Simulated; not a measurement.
# Mn4Er4Ge4, PBE: a self-consistent calculation at fixed positions

Program: an electronic-structure code (development build), plane waves with its own PAW datasets. The cell is a crystal's, with a point defect. It was generated, and needn't be a real material.

## Input

Lengths are in Å, energies in eV and positions fractional. Keys for the starting density, mixing and convergence are left out.

```yaml
crystal:
  lattice:
    - [7.244061, 0.04404, -0.028387]
    - [0.02574, 4.081854, 0.001343]
    - [-0.03291, 0.002664, 8.165629]
  atoms:
    - { symbol: Mn, position: [0.134673, 0.245379, 0.062879] }
    - { symbol: Er, position: [0.369677, 0.743977, 0.559453] }
    - { symbol: Mn, position: [0.629185, 0.222901, 0.433787] }
    - { symbol: Mn, position: [0.867196, 0.763948, 0.941542] }
    - { symbol: Ge, position: [0.275278, 0.244896, 0.372738] }
    - { symbol: Ge, position: [0.230574, 0.77225, 0.870907] }
    - { symbol: Ge, position: [0.770437, 0.234127, 0.106139] }
    - { symbol: Ge, position: [0.738346, 0.741849, 0.619767] }
    - { symbol: Er, position: [0.024909, 0.251307, 0.681533] }
    - { symbol: Er, position: [0.476345, 0.745876, 0.179446] }
    - { symbol: Er, position: [0.521379, 0.237342, 0.817344] }
    - { symbol: Mn, position: [0.964435, 0.761464, 0.327349] }
kpoints:
  mp_grid: { grid: [3, 5, 3], shift: [0.0, 0.0, 0.0] }
magnetization:
  spin_polarized: false
scf:
  occupations: { method: fermi_dirac }
  lower_state_search: "off"
hamiltonian:
  pseudopotentials: { kind: paw }
  xc: pbe
basis:
  ecutwfc: 420
```

## Result

- Free energy: -81117.8946 eV per cell, -6759.8246 eV per atom (its zero depends on the PAW datasets)
- Energy extrapolated to zero smearing: -81116.5913 eV per cell
- Valence electrons: 204
- k-points at the start of the run: 23
- Spin: not polarised

Electrons near each atom are the smooth valence density's integral over a sphere (radii in Å: Mn 1.40, Er 1.40, Ge 1.40). The spheres may overlap, only waves up to 11 Å⁻¹ are summed, and the values aren't ionic charges.

| Atom | Electrons |
|---|---|
| Mn 1 | 14.19 |
| Er 2 | 20.38 |
| Mn 3 | 14.31 |
| Mn 4 | 14.29 |
| Ge 5 | 13.12 |
| Ge 6 | 13.15 |
| Ge 7 | 12.99 |
| Ge 8 | 13.05 |
| Er 9 | 20.02 |
| Er 10 | 20.01 |
| Er 11 | 20.07 |
| Mn 12 | 13.87 |

Long-wave Fourier components of the smooth valence density, as its integral over the cell times exp(-iG·r), in electrons:

| h k l | d, Å | Re | Im |
|---|---|---|---|
| 0 0 1 | 8.165 | -3.10 | 8.64 |
| 1 0 0 | 7.244 | -10.9 | -4.93 |
| 1 0 -1 | 5.440 | 10.3 | -0.59 |
| 1 0 1 | 5.397 | 12.9 | 9.51 |
| 0 0 2 | 4.083 | 0.71 | -6.22 |
| 0 1 0 | 4.082 | 7.02 | 0.13 |
| 0 1 1 | 3.652 | 8.04 | -4.58 |
| 0 1 -1 | 3.650 | -3.84 | -4.04 |
| 2 0 0 | 3.622 | 11.2 | 7.03 |
| 1 1 0 | 3.575 | 2.34 | -5.59 |
| 1 0 -2 | 3.569 | -6.68 | 3.49 |
| 1 0 2 | 3.545 | 10.4 | -0.40 |
| 1 -1 0 | 3.537 | -2.15 | 8.49 |
| 2 0 -1 | 3.321 | -4.51 | -8.73 |

This state isn't known to be the ground state.
